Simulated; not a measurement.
# Ge2Au2Sr, r2SCAN: a self-consistent calculation at fixed positions

Program: an electronic-structure code (development build), plane waves with its own PAW datasets. The cell is a known structure type with other elements put in, then strained and with its atoms displaced. It was generated, and needn't be a real material.

## Input

Lengths are in Å, energies in eV and positions fractional. Keys for the starting density, mixing and convergence are left out.

```yaml
crystal:
  lattice:
    - [-0.004543, 4.351542, 0.004025]
    - [4.35787, -0.004543, 0.005795]
    - [2.169599, 2.168593, -5.317808]
  atoms:
    - { symbol: Ge, position: [0.427347, 0.388025, 0.182389] }
    - { symbol: Ge, position: [0.634427, 0.630746, 0.754837] }
    - { symbol: Au, position: [0.69605, 0.249708, 0.467945] }
    - { symbol: Au, position: [0.282069, 0.719198, 0.492062] }
    - { symbol: Sr, position: [0.963259, 0.992118, 0.993137] }
kpoints:
  mp_grid: { grid: [5, 5, 4], shift: [0.5, 0.5, 0.5] }
magnetization:
  spin_polarized: false
scf:
  occupations: { method: fermi_dirac, width: 0.039 }
  lower_state_search: "off"
hamiltonian:
  pseudopotentials: { kind: paw }
  xc: r2scan
basis:
  ecutwfc: 500
```

## Result

- Free energy: -38489.5710 eV per cell, -7697.9142 eV per atom (its zero depends on the PAW datasets)
- Energy extrapolated to zero smearing: -38489.5657 eV per cell
- Valence electrons: 76
- k-points at the start of the run: 50
- Spin: not polarised

Electrons near each atom are the smooth valence density's integral over a sphere (radii in Å: Ge 1.40, Au 1.40, Sr 1.40). The spheres may overlap, only waves up to 11 Å⁻¹ are summed, and the values aren't ionic charges.

| Atom | Electrons |
|---|---|
| Ge 1 | 13.32 |
| Ge 2 | 13.25 |
| Au 3 | 18.06 |
| Au 4 | 18.00 |
| Sr 5 | 8.10 |

Long-wave Fourier components of the smooth valence density, as the integral over the cell of the density times exp(-iG·r), in electrons:

| h k l | d, Å | Re | Im |
|---|---|---|---|
| 0 0 1 | 5.323 | -19.1 | -2.64 |
| 0 1 0 | 4.037 | -12.7 | 0.98 |
| 1 0 0 | 4.031 | -19.1 | 4.31 |
| 0 1 1 | 4.029 | -11.8 | -1.88 |
| 1 0 1 | 4.025 | -1.68 | 3.52 |
| 1 -1 0 | 3.083 | 1.58 | -1.13 |
| 1 1 1 | 3.076 | 1.76 | -6.31 |
| 0 1 -1 | 2.755 | 16.9 | -2.43 |
| 1 0 -1 | 2.752 | 15.1 | -2.32 |
| 0 1 2 | 2.748 | 11.2 | 3.05 |
| 1 0 2 | 2.748 | 3.49 | 0.12 |
| 1 -1 1 | 2.668 | 24.8 | 2.84 |
| 1 1 0 | 2.667 | 26.8 | 3.79 |
| 1 -1 -1 | 2.667 | 29.4 | -4.51 |

This state isn't known to be the ground state.
